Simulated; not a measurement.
# ZnI2, LDA: a self-consistent calculation at fixed positions

Program: an electronic-structure code (development build), plane waves with its own PAW datasets. The cell is a known structure type with other elements put in, at an estimated volume, with no exact symmetry. It was generated, and needn't be a real material.

## Input

Lengths are in Å, energies in eV and positions fractional. Keys for the starting density, mixing and convergence are left out.

```yaml
crystal:
  lattice:
    - [4.31753736, 0.18799673, 0.10885559]
    - [-1.9959582, 3.55420151, -0.10091652]
    - [-1.92093731, 1.03154842, 7.19658738]
  atoms:
    - { symbol: Zn, position: [0.998261, 0.968851, 0.999735] }
    - { symbol: I, position: [0.276964, 0.727626, 0.763433] }
    - { symbol: I, position: [0.742639, 0.259491, 0.257458] }
kpoints:
  mp_grid: { grid: [5, 5, 3], shift: [0.0, 0.0, 0.0] }
magnetization:
  spin_polarized: false
scf:
  occupations: { method: fermi_dirac, width: 0.0129 }
  lower_state_search: "off"
hamiltonian:
  pseudopotentials: { kind: paw }
  xc: lda
basis:
  ecutwfc: 420
```

## Result

- Free energy: -17958.6136 eV per cell, -5986.2045 eV per atom (its zero depends on the PAW datasets)
- Energy extrapolated to zero smearing: -17958.6136 eV per cell
- Valence electrons: 46
- k-points at the start of the run: 38
- Spin: not polarised

Electrons near each atom are the smooth valence density's integral over a sphere (radii in Å: Zn 1.40, I 1.40). The spheres may overlap, only waves up to 11 Å⁻¹ are summed, and the values aren't ionic charges.

| Atom | Electrons |
|---|---|
| Zn 1 | 10.77 |
| I 2 | 15.02 |
| I 3 | 15.02 |

Long-wave Fourier components of the smooth valence density, as the integral over the cell of the density times exp(-iG·r), in electrons:

| h k l | d, Å | Re | Im |
|---|---|---|---|
| 0 0 1 | 7.257 | 11.6 | -0.05 |
| 1 0 0 | 3.817 | 6.74 | 0.26 |
| 0 0 2 | 3.629 | -14.0 | 3.09 |
| 0 1 0 | 3.604 | 6.60 | 1.67 |
| 1 0 -1 | 3.598 | -14.0 | -0.01 |
| 1 -1 -1 | 3.487 | 13.1 | -1.82 |
| 1 -1 0 | 3.447 | -13.1 | 0.59 |
| 0 1 1 | 3.420 | -13.6 | 2.33 |
| 1 0 1 | 3.194 | 29.5 | -2.55 |
| 0 1 -1 | 3.064 | 28.6 | 3.79 |
| 1 -1 -2 | 2.907 | 27.4 | -0.99 |
| 1 0 -2 | 2.842 | 9.35 | 0.15 |
| 1 -1 1 | 2.840 | 3.66 | -0.75 |
| 0 1 2 | 2.753 | 8.90 | 1.48 |

This state isn't known to be the ground state.
